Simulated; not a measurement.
# SbNaF6, PBE: a self-consistent calculation at fixed positions

Program: an electronic-structure code (development build), plane waves with its own PAW datasets. The cell is strained, with displaced atoms. It was generated, and needn't be a real material.

## Input

Lengths are in Å, energies in eV and positions fractional. Keys for the starting density, mixing and convergence are left out.

```yaml
crystal:
  lattice:
    - [0.024206, 4.052291, 4.051055]
    - [4.037482, 0.018325, 4.056936]
    - [4.019197, 4.039887, 0.03661]
  atoms:
    - { symbol: Sb, position: [0.005885, 0.003674, 0.960127] }
    - { symbol: Na, position: [0.492859, 0.550685, 0.481139] }
    - { symbol: F, position: [0.742477, 0.219277, 0.221437] }
    - { symbol: F, position: [0.231243, 0.794334, 0.238196] }
    - { symbol: F, position: [0.276899, 0.74087, 0.775009] }
    - { symbol: F, position: [0.792711, 0.212746, 0.790396] }
    - { symbol: F, position: [0.196844, 0.205692, 0.802801] }
    - { symbol: F, position: [0.782114, 0.750015, 0.250972] }
kpoints:
  mp_grid: { grid: [4, 4, 4], shift: [0.0, 0.0, 0.5] }
magnetization:
  spin_polarized: false
scf:
  occupations: { method: fermi_dirac }
  lower_state_search: "off"
hamiltonian:
  pseudopotentials: { kind: paw }
  xc: pbe
basis:
  ecutwfc: 420
```

## Result

- Free energy: -12818.6797 eV per cell, -1602.3350 eV per atom (its zero depends on the PAW datasets)
- Energy extrapolated to zero smearing: -12818.6797 eV per cell
- Valence electrons: 66
- k-points at the start of the run: 32
- Spin: not polarised

Electrons near each atom are the smooth valence density's integral over a sphere (radii in Å: Sb 1.40, Na 1.40, F 0.96). The spheres may overlap, only waves up to 11 Å⁻¹ are summed, and the values aren't ionic charges.

| Atom | Electrons |
|---|---|
| Sb 1 | 16.54 |
| Na 2 | 8.78 |
| F 3 | 6.77 |
| F 4 | 6.72 |
| F 5 | 6.81 |
| F 6 | 7.08 |
| F 7 | 7.01 |
| F 8 | 6.75 |

Long-wave Fourier components of the smooth valence density, as its integral over the cell times exp(-iG·r), in electrons:

| h k l | d, Å | Re | Im |
|---|---|---|---|
| 1 1 1 | 4.683 | 12.2 | 3.32 |
| 0 1 0 | 4.655 | 9.79 | 2.52 |
| 1 0 0 | 4.646 | 7.97 | -0.62 |
| 0 0 1 | 4.627 | 9.51 | 1.04 |
| 1 0 1 | 4.037 | 30.1 | 3.42 |
| 1 1 0 | 4.035 | 30.8 | -5.34 |
| 0 1 1 | 4.016 | 29.9 | -2.54 |
| 2 1 1 | 2.865 | 5.23 | 2.42 |
| 1 2 1 | 2.862 | 5.05 | -7.52 |
| 1 1 2 | 2.849 | 5.44 | 3.98 |
| 1 -1 0 | 2.845 | 4.85 | 3.95 |
| 0 1 -1 | 2.843 | 5.04 | -7.61 |
| 1 0 -1 | 2.832 | 5.08 | -4.19 |
| 2 2 1 | 2.445 | 1.17 | 2.69 |

This state isn't known to be the ground state.
